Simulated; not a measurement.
# Ag2Te2Er4, PBE: a self-consistent calculation at fixed positions

Program: an electronic-structure code (development build), plane waves with its own PAW datasets. The cell is a known structure type with other elements put in, then strained and with its atoms displaced. It was generated, and needn't be a real material.

## Input

Lengths are in Å, energies in eV and positions fractional. Keys for the starting density, mixing and convergence are left out.

```yaml
crystal:
  lattice:
    - [-0.021556, 6.359063, -0.041461]
    - [6.281985, -0.021556, 0.014478]
    - [3.117029, 3.206515, -5.734572]
  atoms:
    - { symbol: Ag, position: [0.989345, 0.992746, 0.009594] }
    - { symbol: Ag, position: [0.744953, 0.246231, 0.507586] }
    - { symbol: Te, position: [0.506494, 0.503746, 0.995877] }
    - { symbol: Te, position: [0.245689, 0.746296, 0.504702] }
    - { symbol: Er, position: [0.376581, 0.403388, 0.744039] }
    - { symbol: Er, position: [0.601455, 0.133148, 0.250847] }
    - { symbol: Er, position: [0.86953, 0.866499, 0.748645] }
    - { symbol: Er, position: [0.1469, 0.620734, 0.244081] }
kpoints:
  mp_grid: { grid: [3, 3, 3], shift: [0.5, 0.0, 0.5] }
magnetization:
  spin_polarized: false
scf:
  occupations: { method: fermi_dirac }
  lower_state_search: "off"
hamiltonian:
  pseudopotentials: { kind: paw }
  xc: pbe
basis:
  ecutwfc: 420
```

## Result

- Free energy: -77482.5537 eV per cell, -9685.3192 eV per atom (its zero depends on the PAW datasets)
- Energy extrapolated to zero smearing: -77481.4794 eV per cell
- Valence electrons: 158
- k-points at the start of the run: 14
- Spin: not polarised

Electrons near each atom are the smooth valence density's integral over a sphere (radii in Å: Ag 1.40, Te 1.40, Er 1.40). The spheres may overlap, only waves up to 11 Å⁻¹ are summed, and the values aren't ionic charges.

| Atom | Electrons |
|---|---|
| Ag 1 | 18.22 |
| Ag 2 | 18.26 |
| Te 3 | 14.73 |
| Te 4 | 14.68 |
| Er 5 | 20.33 |
| Er 6 | 20.32 |
| Er 7 | 20.35 |
| Er 8 | 20.31 |

Long-wave Fourier components of the smooth valence density, as its integral over the cell times exp(-iG·r), in electrons:

| h k l | d, Å | Re | Im |
|---|---|---|---|
| 0 0 1 | 5.721 | -0.28 | 0.55 |
| 1 0 1 | 5.589 | -0.53 | 0.06 |
| 1 0 0 | 5.527 | -1.36 | 1.65 |
| 0 1 0 | 5.517 | -0.66 | 0.10 |
| 0 1 1 | 5.496 | -0.89 | 1.96 |
| 1 -1 0 | 4.484 | 0.34 | 1.99 |
| 1 1 1 | 4.454 | 0.13 | 1.24 |
| 1 -1 1 | 3.551 | 45.6 | 62.1 |
| 1 1 2 | 3.525 | 50.2 | -64.5 |
| 1 -1 -1 | 3.508 | 51.0 | -61.1 |
| 1 1 0 | 3.504 | 51.1 | 65.4 |
| 1 0 2 | 3.290 | 5.60 | 4.74 |
| 0 1 -1 | 3.267 | 6.11 | 7.23 |
| 0 1 2 | 3.253 | 6.11 | -4.51 |

This state isn't known to be the ground state.
